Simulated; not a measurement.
# W2Br12Cs4Sn, a composed functional: a self-consistent calculation at fixed positions

Program: an electronic-structure code (development build), plane waves with its own PAW datasets. The cell is a crystal's, with a point defect. It was generated, and needn't be a real material.

## Input

Lengths are in Å, energies in eV and positions fractional. Keys for the starting density, mixing and convergence are left out.

```yaml
crystal:
  lattice:
    - [-5.601511, 0.152677, 5.447366]
    - [5.566628, 0.083561, 5.412484]
    - [-0.069116, 11.456645, 0.236238]
  atoms:
    - { symbol: W, position: [0.942744, 0.992378, 0.989633] }
    - { symbol: W, position: [0.51338, 0.470103, 0.485872] }
    - { symbol: Br, position: [0.298883, 0.72707, 0.531523] }
    - { symbol: Br, position: [0.780064, 0.221671, 0.000819] }
    - { symbol: Br, position: [0.963051, 0.015786, 0.238483] }
    - { symbol: Br, position: [0.48127, 0.515798, 0.75457] }
    - { symbol: Br, position: [0.268591, 0.747113, 0.990881] }
    - { symbol: Br, position: [0.739217, 0.27868, 0.493944] }
    - { symbol: Br, position: [0.016412, 0.018174, 0.791953] }
    - { symbol: Br, position: [0.518888, 0.530809, 0.245391] }
    - { symbol: Br, position: [0.262573, 0.208457, 0.012321] }
    - { symbol: Br, position: [0.72755, 0.726945, 0.4832] }
    - { symbol: Br, position: [0.246652, 0.263384, 0.469628] }
    - { symbol: Br, position: [0.754181, 0.786136, 0.989927] }
    - { symbol: Cs, position: [0.993765, 0.502833, 0.242141] }
    - { symbol: Cs, position: [0.517583, 0.988696, 0.74971] }
    - { symbol: Cs, position: [0.006795, 0.46845, 0.755874] }
    - { symbol: Cs, position: [0.506249, 0.992207, 0.249618] }
    - { symbol: Sn, position: [0.029871, 0.032065, 0.560694] }
kpoints:
  mp_grid: { grid: [3, 3, 2], shift: [0.0, 0.5, 0.0] }
magnetization:
  spin_polarized: false
scf:
  occupations: { method: methfessel_paxton, width: 0.2524 }
  lower_state_search: "off"
hamiltonian:
  pseudopotentials: { kind: paw }
  xc: { exchange: { rpbe: 0.82, rpw86: 0.18 }, correlation: lyp }
basis:
  ecutwfc: 420
```

## Result

- Free energy: -83110.0844 eV per cell, -4374.2150 eV per atom (its zero depends on the PAW datasets)
- Energy extrapolated to zero smearing: -83110.0526 eV per cell
- Valence electrons: 162
- k-points at the start of the run: 10
- Spin: not polarised

Electrons near each atom are the smooth valence density's integral over a sphere (radii in Å: W 1.40, Br 1.40, Cs 1.40, Sn 1.40). The spheres may overlap, only waves up to 11 Å⁻¹ are summed, and the values aren't ionic charges.

| Atom | Electrons |
|---|---|
| W 1 | 12.82 |
| W 2 | 12.22 |
| Br 3 | 6.11 |
| Br 4 | 6.35 |
| Br 5 | 6.07 |
| Br 6 | 6.02 |
| Br 7 | 6.03 |
| Br 8 | 6.25 |
| Br 9 | 6.35 |
| Br 10 | 6.05 |
| Br 11 | 6.04 |
| Br 12 | 6.13 |
| Br 13 | 6.17 |
| Br 14 | 6.43 |
| Cs 15 | 6.67 |
| Cs 16 | 6.67 |
| Cs 17 | 6.67 |
| Cs 18 | 6.68 |
| Sn 19 | 12.10 |

Long-wave Fourier components of the smooth valence density, as its integral over the cell times exp(-iG·r), in electrons:

| h k l | d, Å | Re | Im |
|---|---|---|---|
| 0 0 1 | 11.448 | -8.64 | 3.68 |
| 1 0 0 | 7.806 | 8.33 | 4.76 |
| 0 1 0 | 7.760 | 13.1 | -3.89 |
| 1 0 1 | 6.569 | 21.4 | 10.0 |
| 0 1 1 | 6.490 | 20.0 | 10.5 |
| 0 1 -1 | 6.359 | 20.7 | -1.08 |
| 1 0 -1 | 6.336 | 12.4 | -1.37 |
| 0 0 2 | 5.724 | 27.2 | -0.86 |
| 1 -1 0 | 5.584 | 30.6 | 10.4 |
| 1 1 0 | 5.426 | 29.1 | -4.44 |
| 1 -1 1 | 5.043 | -12.1 | 8.10 |
| 1 -1 -1 | 4.995 | -6.97 | 5.17 |
| 1 1 1 | 4.986 | -6.73 | 15.2 |
| 1 1 -1 | 4.825 | -10.3 | 2.75 |

This state isn't known to be the ground state.
